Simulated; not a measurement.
# Sr4Pd4SbOs, r2SCAN: a self-consistent calculation at fixed positions

Program: an electronic-structure code (development build), plane waves with its own PAW datasets. The cell is a crystal's, with a point defect. It was generated, and needn't be a real material.

## Input

Lengths are in Å, energies in eV and positions fractional. Keys for the starting density, mixing and convergence are left out.

```yaml
crystal:
  lattice:
    - [0.000565, 6.025406, -0.001949]
    - [5.246465, -3.012212, 0.00045]
    - [1.966383, 0.00279, -8.04515]
  atoms:
    - { symbol: Sr, position: [0.50997, 0.739447, 0.654865] }
    - { symbol: Sr, position: [0.781051, 0.254886, 0.850137] }
    - { symbol: Sr, position: [0.502077, 0.273901, 0.378034] }
    - { symbol: Sr, position: [0.239684, 0.735511, 0.142303] }
    - { symbol: Pd, position: [0.258777, 0.246212, 0.990568] }
    - { symbol: Pd, position: [0.975302, 0.685914, 0.496552] }
    - { symbol: Pd, position: [0.752872, 0.733938, 0.991792] }
    - { symbol: Pd, position: [0.981632, 0.278004, 0.506794] }
    - { symbol: Sb, position: [0.166992, 0.992117, 0.748863] }
    - { symbol: Os, position: [0.901432, 0.018175, 0.254611] }
kpoints:
  mp_grid: { grid: [4, 4, 3], shift: [0.0, 0.0, 0.0] }
magnetization:
  spin_polarized: false
scf:
  occupations: { method: fermi_dirac }
  lower_state_search: "off"
hamiltonian:
  pseudopotentials: { kind: paw }
  xc: r2scan
basis:
  ecutwfc: 500
```

## Result

- Free energy: -60063.2794 eV per cell, -6006.3279 eV per atom (its zero depends on the PAW datasets)
- Energy extrapolated to zero smearing: -60063.1357 eV per cell
- Valence electrons: 143
- k-points at the start of the run: 26
- Spin: not polarised

Electrons near each atom are the smooth valence density's integral over a sphere (radii in Å: Sr 1.40, Pd 1.40, Sb 1.40, Os 1.40). The spheres may overlap, only waves up to 11 Å⁻¹ are summed, and the values aren't ionic charges.

| Atom | Electrons |
|---|---|
| Sr 1 | 8.06 |
| Sr 2 | 8.08 |
| Sr 3 | 8.05 |
| Sr 4 | 8.03 |
| Pd 5 | 17.32 |
| Pd 6 | 17.37 |
| Pd 7 | 17.26 |
| Pd 8 | 17.37 |
| Sb 9 | 13.21 |
| Os 10 | 14.52 |

Long-wave Fourier components of the smooth valence density, as its integral over the cell times exp(-iG·r), in electrons:

| h k l | d, Å | Re | Im |
|---|---|---|---|
| 0 0 1 | 8.045 | -1.15 | 2.60 |
| 1 0 0 | 5.187 | 34.3 | 1.69 |
| 1 -1 0 | 5.187 | 25.4 | -3.97 |
| 0 1 0 | 5.097 | 12.8 | -1.93 |
| 0 1 1 | 4.859 | 6.99 | 2.11 |
| 1 0 1 | 4.623 | -14.1 | -9.03 |
| 1 -1 -1 | 4.620 | 20.9 | 1.39 |
| 1 -1 1 | 4.138 | 34.0 | -3.35 |
| 1 0 -1 | 4.137 | -26.6 | -0.56 |
| 0 0 2 | 4.022 | 28.2 | 3.30 |
| 0 1 -1 | 3.906 | 7.22 | 2.03 |
| 0 1 2 | 3.601 | -9.09 | -1.72 |
| 1 0 2 | 3.384 | 2.83 | 5.60 |
| 1 -1 -2 | 3.382 | -1.81 | -6.87 |

This state isn't known to be the ground state.
